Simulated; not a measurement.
# Fe4C4O12, PBE +U: a self-consistent calculation at fixed positions

Program: an electronic-structure code (development build), plane waves with its own PAW datasets. The cell matches entry 9015962 of the Crystallography Open Database, at 0.972 times its volume per atom.

## Input

Lengths are in Å, energies in eV and positions fractional. Keys for the starting density, mixing and convergence are left out.

```yaml
crystal:
  lattice:
    - [0.0, 2.49611776, 8.36147338]
    - [4.3233969, 0.0, 0.0]
    - [0.0, -2.49611776, 4.18073669]
  atoms:
    - { symbol: Fe, position: [0.0, 0.0, 0.0] }
    - { symbol: Fe, position: [0.5, 0.5, 0.0] }
    - { symbol: Fe, position: [0.0, 0.5, 0.5] }
    - { symbol: Fe, position: [0.5, 0.0, 0.5] }
    - { symbol: C, position: [0.25, 0.0, 0.25] }
    - { symbol: C, position: [0.75, 0.5, 0.25] }
    - { symbol: C, position: [0.25, 0.5, 0.75] }
    - { symbol: C, position: [0.75, 0.0, 0.75] }
    - { symbol: O, position: [0.25, 0.2883, 0.25] }
    - { symbol: O, position: [0.75, 0.7883, 0.25] }
    - { symbol: O, position: [0.39415, 0.85585, 0.9617] }
    - { symbol: O, position: [0.89415, 0.35585, 0.9617] }
    - { symbol: O, position: [0.10585, 0.85585, 0.5383] }
    - { symbol: O, position: [0.60585, 0.35585, 0.5383] }
    - { symbol: O, position: [0.25, 0.2117, 0.75] }
    - { symbol: O, position: [0.75, 0.7117, 0.75] }
    - { symbol: O, position: [0.10585, 0.64415, 0.0383] }
    - { symbol: O, position: [0.60585, 0.14415, 0.0383] }
    - { symbol: O, position: [0.39415, 0.64415, 0.4617] }
    - { symbol: O, position: [0.89415, 0.14415, 0.4617] }
kpoints:
  mp_grid: { grid: [3, 4, 5], shift: [0.0, 0.0, 0.5] }
magnetization:
  spin_polarized: false
scf:
  occupations: { method: fermi_dirac }
hamiltonian:
  pseudopotentials: { kind: paw }
  xc: pbe
  hubbard:
    projectors: all-electron-ortho-atomic
    sites:
      - { species: Fe, l: d, u_eff: 2.18 }
      - { species: O, l: p, u_eff: 6.47 }
basis:
  ecutwfc: 420
```

## Result

- Free energy: -25683.4573 eV per cell, -1284.1729 eV per atom (its zero depends on the PAW datasets)
- Energy extrapolated to zero smearing: -25683.4571 eV per cell
- Valence electrons: 152
- k-points at the start of the run: 24
- Spin: not polarised

Electrons near each atom are the smooth valence density's integral over a sphere (radii in Å: Fe 1.40, C 1.06, O 0.95). The spheres may overlap, only waves up to 11 Å⁻¹ are summed, and the values aren't ionic charges.

| Atom | Electrons |
|---|---|
| Fe 1 | 17.57 |
| Fe 2 | 17.57 |
| Fe 3 | 17.57 |
| Fe 4 | 17.57 |
| C 5 | 6.43 |
| C 6 | 6.43 |
| C 7 | 6.43 |
| C 8 | 6.43 |
| O 9 | 6.24 |
| O 10 | 6.24 |
| O 11 | 6.24 |
| O 12 | 6.24 |
| O 13 | 6.24 |
| O 14 | 6.24 |
| O 15 | 6.24 |
| O 16 | 6.24 |
| O 17 | 6.24 |
| O 18 | 6.24 |
| O 19 | 6.24 |
| O 20 | 6.24 |

Eigenvalues of the Hubbard occupation matrices (for one spin):

- Fe 1 3d: 0.19 0.19 0.96 0.97 0.97
- Fe 2 3d: 0.19 0.19 0.96 0.97 0.97
- Fe 3 3d: 0.19 0.19 0.96 0.97 0.97
- Fe 4 3d: 0.19 0.19 0.96 0.97 0.97
- O 9 2p: 0.74 0.84 0.91
- O 10 2p: 0.74 0.84 0.91
- O 11 2p: 0.74 0.84 0.91
- O 12 2p: 0.74 0.84 0.91
- O 13 2p: 0.74 0.84 0.91
- O 14 2p: 0.74 0.84 0.91
- O 15 2p: 0.74 0.84 0.91
- O 16 2p: 0.74 0.84 0.91
- O 17 2p: 0.74 0.84 0.91
- O 18 2p: 0.74 0.84 0.91
- O 19 2p: 0.74 0.84 0.91
- O 20 2p: 0.74 0.84 0.91

Long-wave Fourier components of the smooth valence density, as its integral over the cell times exp(-iG·r), in electrons:

| h k l | d, Å | Re | Im |
|---|---|---|---|
| 2 0 0 | 3.215 | 29.1 | 0.00 |
| 1 1 1 | 3.215 | 29.1 | 0.00 |
| 1 -1 1 | 3.215 | 29.1 | 0.00 |
| 2 0 2 | 2.404 | 53.4 | 0.00 |
| 3 1 1 | 2.404 | 53.4 | 0.00 |
| 3 -1 1 | 2.404 | 53.4 | 0.00 |
| 1 1 -1 | 2.162 | 22.6 | 0.00 |
| 1 -1 -1 | 2.162 | 22.6 | 0.00 |
| 0 2 0 | 2.162 | 22.6 | 0.00 |
| 4 0 2 | 2.090 | -8.86 | 0.00 |
| 1 1 2 | 1.920 | 28.1 | 0.00 |
| 1 -1 2 | 1.920 | -28.1 | 0.00 |
| 3 1 0 | 1.920 | 28.1 | 0.00 |
| 3 -1 0 | 1.920 | -28.1 | 0.00 |

This state isn't known to be the ground state.
